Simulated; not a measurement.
# I, PBE: a self-consistent calculation at fixed positions

Program: an electronic-structure code (development build), plane waves with its own PAW datasets. The system is an isolated atom, molecule or cluster in a periodic box.

## Input

Lengths are in Å, energies in eV and positions fractional. Keys for the starting density, mixing and convergence are left out.

```yaml
crystal:
  lattice:
    - [8.007584, 0.0, 0.0]
    - [0.0, 6.377562, 0.0]
    - [0.0, 0.0, 9.553069]
  atoms:
    - { symbol: I, position: [0.825315, 0.090369, 0.090031] }
kpoints:
  mp_grid: { grid: [1, 1, 1], shift: [0.0, 0.0, 0.0] }
magnetization:
  spin_polarized: false
scf:
  occupations: { method: fermi_dirac }
  lower_state_search: "off"
hamiltonian:
  pseudopotentials: { kind: paw }
  xc: pbe
basis:
  ecutwfc: 420
```

## Result

- Free energy: -7511.6225 eV per cell, -7511.6225 eV per atom (its zero depends on the PAW datasets)
- Energy extrapolated to zero smearing: -7511.4875 eV per cell
- Valence electrons: 17
- k-points at the start of the run: 1
- Spin: not polarised

Electrons near each atom are the smooth valence density's integral over a sphere (radii in Å: I 1.40). The spheres may overlap, only waves up to 11 Å⁻¹ are summed, and the values aren't ionic charges.

| Atom | Electrons |
|---|---|
| I 1 | 14.89 |

Long-wave Fourier components of the smooth valence density, as its integral over the cell times exp(-iG·r), in electrons:

| h k l | d, Å | Re | Im |
|---|---|---|---|
| 0 0 1 | 9.553 | 13.5 | -8.56 |
| 1 0 0 | 8.008 | 7.09 | 13.9 |
| 0 1 0 | 6.378 | 12.5 | -7.98 |
| 1 0 1 | 6.137 | 12.6 | 7.44 |
| 1 0 -1 | 6.137 | -1.36 | 14.6 |
| 0 1 1 | 5.304 | 5.94 | -12.7 |
| 0 1 -1 | 5.304 | 14.0 | -0.03 |
| 1 1 0 | 4.989 | 11.8 | 6.93 |
| 1 -1 0 | 4.989 | -1.29 | 13.7 |
| 0 0 2 | 4.777 | 5.72 | -12.2 |
| 1 1 1 | 4.422 | 13.0 | -0.47 |
| 1 1 -1 | 4.422 | 5.95 | 11.6 |
| 1 -1 1 | 4.422 | 5.90 | 11.6 |
| 1 -1 -1 | 4.422 | -7.98 | 10.3 |

This state isn't known to be the ground state.
